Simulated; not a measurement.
# K2Se8Lu2Si2, PBE: a self-consistent calculation at fixed positions

Program: an electronic-structure code (development build), plane waves with its own PAW datasets. The cell is a known structure type with other elements put in, then strained and with its atoms displaced. It was generated, and needn't be a real material.

## Input

Lengths are in Å, energies in eV and positions fractional. Keys for the starting density, mixing and convergence are left out.

```yaml
crystal:
  lattice:
    - [6.611826, 0.149198, 0.068208]
    - [0.150814, 6.895549, -0.160462]
    - [-2.564116, -0.261273, 8.567242]
  atoms:
    - { symbol: K, position: [0.73482, 0.231856, 0.938413] }
    - { symbol: K, position: [0.262681, 0.749245, 0.064647] }
    - { symbol: Se, position: [0.998932, 0.995436, 0.266] }
    - { symbol: Se, position: [0.991229, 0.499572, 0.712053] }
    - { symbol: Se, position: [0.001664, 0.973729, 0.74148] }
    - { symbol: Se, position: [0.025509, 0.479563, 0.291907] }
    - { symbol: Lu, position: [0.786115, 0.252616, 0.437966] }
    - { symbol: Lu, position: [0.235211, 0.724512, 0.557883] }
    - { symbol: Si, position: [0.227273, 0.250633, 0.299533] }
    - { symbol: Si, position: [0.789373, 0.768259, 0.661228] }
    - { symbol: Se, position: [0.428895, 0.252444, 0.164167] }
    - { symbol: Se, position: [0.627357, 0.761153, 0.827892] }
    - { symbol: Se, position: [0.396254, 0.24512, 0.558405] }
    - { symbol: Se, position: [0.62941, 0.75685, 0.448473] }
kpoints:
  mp_grid: { grid: [3, 3, 2], shift: [0.5, 0.5, 0.5] }
magnetization:
  spin_polarized: false
scf:
  occupations: { method: fermi_dirac }
  lower_state_search: "off"
hamiltonian:
  pseudopotentials: { kind: paw }
  xc: pbe
basis:
  ecutwfc: 420
```

## Result

- Free energy: -77576.1617 eV per cell, -5541.1544 eV per atom (its zero depends on the PAW datasets)
- Energy extrapolated to zero smearing: -77576.1617 eV per cell
- Valence electrons: 204
- k-points at the start of the run: 9
- Spin: not polarised

Electrons near each atom are the smooth valence density's integral over a sphere (radii in Å: K 1.40, Se 1.40, Lu 1.40, Si 1.40). The spheres may overlap, only waves up to 11 Å⁻¹ are summed, and the values aren't ionic charges.

| Atom | Electrons |
|---|---|
| K 1 | 7.81 |
| K 2 | 7.81 |
| Se 3 | 15.14 |
| Se 4 | 15.21 |
| Se 5 | 15.38 |
| Se 6 | 15.40 |
| Lu 7 | 22.65 |
| Lu 8 | 22.62 |
| Si 9 | 4.49 |
| Si 10 | 5.28 |
| Se 11 | 15.32 |
| Se 12 | 15.30 |
| Se 13 | 15.10 |
| Se 14 | 15.46 |

Long-wave Fourier components of the smooth valence density, as its integral over the cell times exp(-iG·r), in electrons:

| h k l | d, Å | Re | Im |
|---|---|---|---|
| 0 0 1 | 8.586 | -55.0 | 0.21 |
| 0 1 0 | 6.885 | -0.99 | 0.64 |
| 1 0 0 | 6.352 | 20.1 | 3.84 |
| 1 0 -1 | 5.950 | -3.35 | -0.17 |
| 0 1 -1 | 5.500 | 42.2 | -1.11 |
| 0 1 1 | 5.251 | -25.0 | -0.81 |
| 1 1 0 | 4.738 | 14.1 | 9.06 |
| 1 1 -1 | 4.642 | -14.6 | 5.65 |
| 1 -1 0 | 4.602 | -17.1 | 3.63 |
| 1 0 1 | 4.543 | -12.2 | 1.04 |
| 1 -1 -1 | 4.373 | 23.0 | -7.64 |
| 0 0 2 | 4.293 | -6.51 | 0.14 |
| 1 0 -2 | 4.122 | 6.19 | -7.31 |
| 1 -1 1 | 3.799 | 15.0 | -3.35 |

This state isn't known to be the ground state.
